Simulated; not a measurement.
# Ca4H8, r2SCAN: a self-consistent calculation at fixed positions

Program: an electronic-structure code (development build), plane waves with its own PAW datasets. The cell is strained, with displaced atoms. It was generated, and needn't be a real material.

## Input

Lengths are in Å, energies in eV and positions fractional. Keys for the starting density, mixing and convergence are left out.

```yaml
crystal:
  lattice:
    - [5.977493, -0.146708, -0.117993]
    - [-0.088049, 3.540069, 0.077752]
    - [-0.133955, 0.147076, 6.944805]
  atoms:
    - { symbol: Ca, position: [0.263136, 0.240351, 0.897645] }
    - { symbol: Ca, position: [0.232293, 0.744998, 0.408337] }
    - { symbol: Ca, position: [0.753708, 0.249996, 0.606412] }
    - { symbol: Ca, position: [0.749736, 0.731367, 0.116484] }
    - { symbol: H, position: [0.631593, 0.273201, 0.953174] }
    - { symbol: H, position: [0.859894, 0.74377, 0.458701] }
    - { symbol: H, position: [0.111787, 0.232744, 0.542808] }
    - { symbol: H, position: [0.365085, 0.734116, 0.039685] }
    - { symbol: H, position: [0.97811, 0.25155, 0.16313] }
    - { symbol: H, position: [0.517422, 0.766366, 0.649441] }
    - { symbol: H, position: [0.49197, 0.231386, 0.344463] }
    - { symbol: H, position: [0.027026, 0.757145, 0.831391] }
kpoints:
  mp_grid: { grid: [3, 5, 3], shift: [0.5, 0.0, 0.5] }
magnetization:
  spin_polarized: false
scf:
  occupations: { method: fermi_dirac }
  lower_state_search: "off"
hamiltonian:
  pseudopotentials: { kind: paw }
  xc: r2scan
basis:
  ecutwfc: 500
```

## Result

- Free energy: -7421.3092 eV per cell, -618.4424 eV per atom (its zero depends on the PAW datasets)
- Energy extrapolated to zero smearing: -7421.3092 eV per cell
- Valence electrons: 48
- k-points at the start of the run: 23
- Spin: not polarised

Electrons near each atom are the smooth valence density's integral over a sphere (radii in Å: Ca 1.40, H 0.66). The spheres may overlap, only waves up to 11 Å⁻¹ are summed, and the values aren't ionic charges.

| Atom | Electrons |
|---|---|
| Ca 1 | 8.48 |
| Ca 2 | 8.46 |
| Ca 3 | 8.49 |
| Ca 4 | 8.45 |
| H 5 | 0.70 |
| H 6 | 0.70 |
| H 7 | 0.70 |
| H 8 | 0.70 |
| H 9 | 0.66 |
| H 10 | 0.66 |
| H 11 | 0.65 |
| H 12 | 0.65 |

Long-wave Fourier components of the smooth valence density, as the integral over the cell of the density times exp(-iG·r), in electrons:

| h k l | d, Å | Re | Im |
|---|---|---|---|
| 0 0 1 | 6.936 | -0.84 | 0.12 |
| 1 0 0 | 5.969 | 0.44 | 0.23 |
| 1 0 -1 | 4.610 | -2.76 | 0.41 |
| 1 0 1 | 4.443 | -0.98 | -0.87 |
| 0 1 0 | 3.534 | -0.50 | -0.03 |
| 0 0 2 | 3.468 | 8.24 | -0.57 |
| 0 1 1 | 3.204 | 12.0 | 0.12 |
| 1 -1 0 | 3.108 | -0.23 | -1.81 |
| 0 1 -1 | 3.097 | -12.5 | -1.50 |
| 1 0 -2 | 3.049 | -21.0 | -1.81 |
| 2 0 0 | 2.984 | -19.2 | -0.22 |
| 1 1 0 | 2.979 | 0.17 | -0.10 |
| 1 0 2 | 2.951 | 20.3 | -1.98 |
| 1 -1 -1 | 2.897 | 15.1 | -0.10 |

This state isn't known to be the ground state.
